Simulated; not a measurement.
# Co2Mn2Si2, r2SCAN: a self-consistent calculation at fixed positions

Program: an electronic-structure code (development build), plane waves with its own PAW datasets. The cell is a known structure type with other elements put in, at an estimated volume. It was generated, and needn't be a real material.

## Input

Lengths are in Å, energies in eV and positions fractional. Keys for the starting density, mixing and convergence are left out.

```yaml
crystal:
  lattice:
    - [3.517333, 0.0, 0.0]
    - [0.0, 3.517333, 0.0]
    - [0.0, 0.0, 6.270943]
  atoms:
    - { symbol: Co, position: [0.25, 0.25, 0.661] }
    - { symbol: Co, position: [0.75, 0.75, 0.339] }
    - { symbol: Mn, position: [0.75, 0.25, 0.0] }
    - { symbol: Mn, position: [0.25, 0.75, 0.0] }
    - { symbol: Si, position: [0.25, 0.25, 0.22] }
    - { symbol: Si, position: [0.75, 0.75, 0.78] }
kpoints:
  mp_grid: { grid: [5, 5, 3], shift: [0.0, 0.0, 0.0] }
magnetization:
  spin_polarized: false
scf:
  occupations: { method: tetrahedron }
  lower_state_search: "off"
hamiltonian:
  pseudopotentials: { kind: paw }
  xc: r2scan
basis:
  ecutwfc: 500
```

## Result

- Free energy: -19346.3321 eV per cell, -3224.3887 eV per atom (its zero depends on the PAW datasets)
- Valence electrons: 72
- k-points at the start of the run: 12
- Spin: not polarised

Electrons near each atom are the smooth valence density's integral over a sphere (radii in Å: Co 1.39, Mn 1.40, Si 1.40). The spheres may overlap, only waves up to 11 Å⁻¹ are summed, and the values aren't ionic charges.

| Atom | Electrons |
|---|---|
| Co 1 | 16.45 |
| Co 2 | 16.45 |
| Mn 3 | 15.44 |
| Mn 4 | 15.44 |
| Si 5 | 4.08 |
| Si 6 | 4.08 |

Long-wave Fourier components of the smooth valence density, as the integral over the cell of the density times exp(-iG·r), in electrons:

| h k l | d, Å | Re | Im |
|---|---|---|---|
| 0 0 1 | 6.271 | 11.8 | 0.00 |
| 0 0 2 | 3.135 | 7.96 | 0.00 |
| 0 1 1 | 3.068 | 19.4 | 0.00 |
| 0 1 -1 | 3.068 | -19.4 | 0.00 |
| 1 0 1 | 3.068 | 19.4 | 0.00 |
| 1 0 -1 | 3.068 | -19.4 | 0.00 |
| 1 1 0 | 2.487 | -5.37 | 0.00 |
| 1 -1 0 | 2.487 | 5.37 | 0.00 |
| 0 1 2 | 2.341 | -19.9 | 0.00 |
| 0 1 -2 | 2.341 | 19.9 | 0.00 |
| 1 0 2 | 2.341 | -19.9 | 0.00 |
| 1 0 -2 | 2.341 | 19.9 | 0.00 |
| 1 1 1 | 2.312 | 28.2 | 0.00 |
| 1 1 -1 | 2.312 | 28.2 | 0.00 |

This state isn't known to be the ground state. Spin polarisation was switched off, and a magnetic state may lie much lower.
